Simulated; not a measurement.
# INi3B, PBE: a self-consistent calculation at fixed positions

Program: an electronic-structure code (development build), plane waves with its own PAW datasets. The cell is a known structure type with other elements put in, at an estimated volume. It was generated, and needn't be a real material.

## Input

Lengths are in Å, energies in eV and positions fractional. Keys for the starting density, mixing and convergence are left out.

```yaml
crystal:
  lattice:
    - [4.179698, 0.0, 0.0]
    - [0.0, 4.179698, 0.0]
    - [0.0, 0.0, 4.179698]
  atoms:
    - { symbol: I, position: [0.0, 0.0, 0.0] }
    - { symbol: Ni, position: [0.0, 0.5, 0.5] }
    - { symbol: Ni, position: [0.5, 0.0, 0.5] }
    - { symbol: Ni, position: [0.5, 0.5, 0.0] }
    - { symbol: B, position: [0.5, 0.5, 0.5] }
kpoints:
  mp_grid: { grid: [4, 4, 4], shift: [0.0, 0.0, 0.0] }
magnetization:
  spin_polarized: false
scf:
  occupations: { method: methfessel_paxton, width: 0.0355 }
  lower_state_search: "off"
hamiltonian:
  pseudopotentials: { kind: paw }
  xc: pbe
basis:
  ecutwfc: 420
```

## Result

- Free energy: -25186.1618 eV per cell, -5037.2324 eV per atom (its zero depends on the PAW datasets)
- Energy extrapolated to zero smearing: -25186.1618 eV per cell
- Valence electrons: 74
- k-points at the start of the run: 10
- Spin: not polarised

Electrons near each atom are the smooth valence density's integral over a sphere (radii in Å: I 1.40, Ni 1.38, B 1.15). The spheres may overlap, only waves up to 11 Å⁻¹ are summed, and the values aren't ionic charges.

| Atom | Electrons |
|---|---|
| I 1 | 14.97 |
| Ni 2 | 17.55 |
| Ni 3 | 17.55 |
| Ni 4 | 17.55 |
| B 5 | 2.88 |

Long-wave Fourier components of the smooth valence density, as its integral over the cell times exp(-iG·r), in electrons:

| h k l | d, Å | Re | Im |
|---|---|---|---|
| 0 0 1 | 4.180 | -4.84 | 0.00 |
| 0 1 0 | 4.180 | -4.84 | 0.00 |
| 1 0 0 | 4.180 | -4.84 | 0.00 |
| 0 1 1 | 2.955 | -2.27 | 0.00 |
| 0 1 -1 | 2.955 | -2.27 | 0.00 |
| 1 0 1 | 2.955 | -2.27 | 0.00 |
| 1 0 -1 | 2.955 | -2.27 | 0.00 |
| 1 1 0 | 2.955 | -2.27 | 0.00 |
| 1 -1 0 | 2.955 | -2.27 | 0.00 |
| 1 1 1 | 2.413 | 43.4 | 0.00 |
| 1 1 -1 | 2.413 | 43.4 | 0.00 |
| 1 -1 1 | 2.413 | 43.4 | 0.00 |
| 1 -1 -1 | 2.413 | 43.4 | 0.00 |
| 0 0 2 | 2.090 | 40.0 | 0.00 |

This state isn't known to be the ground state.
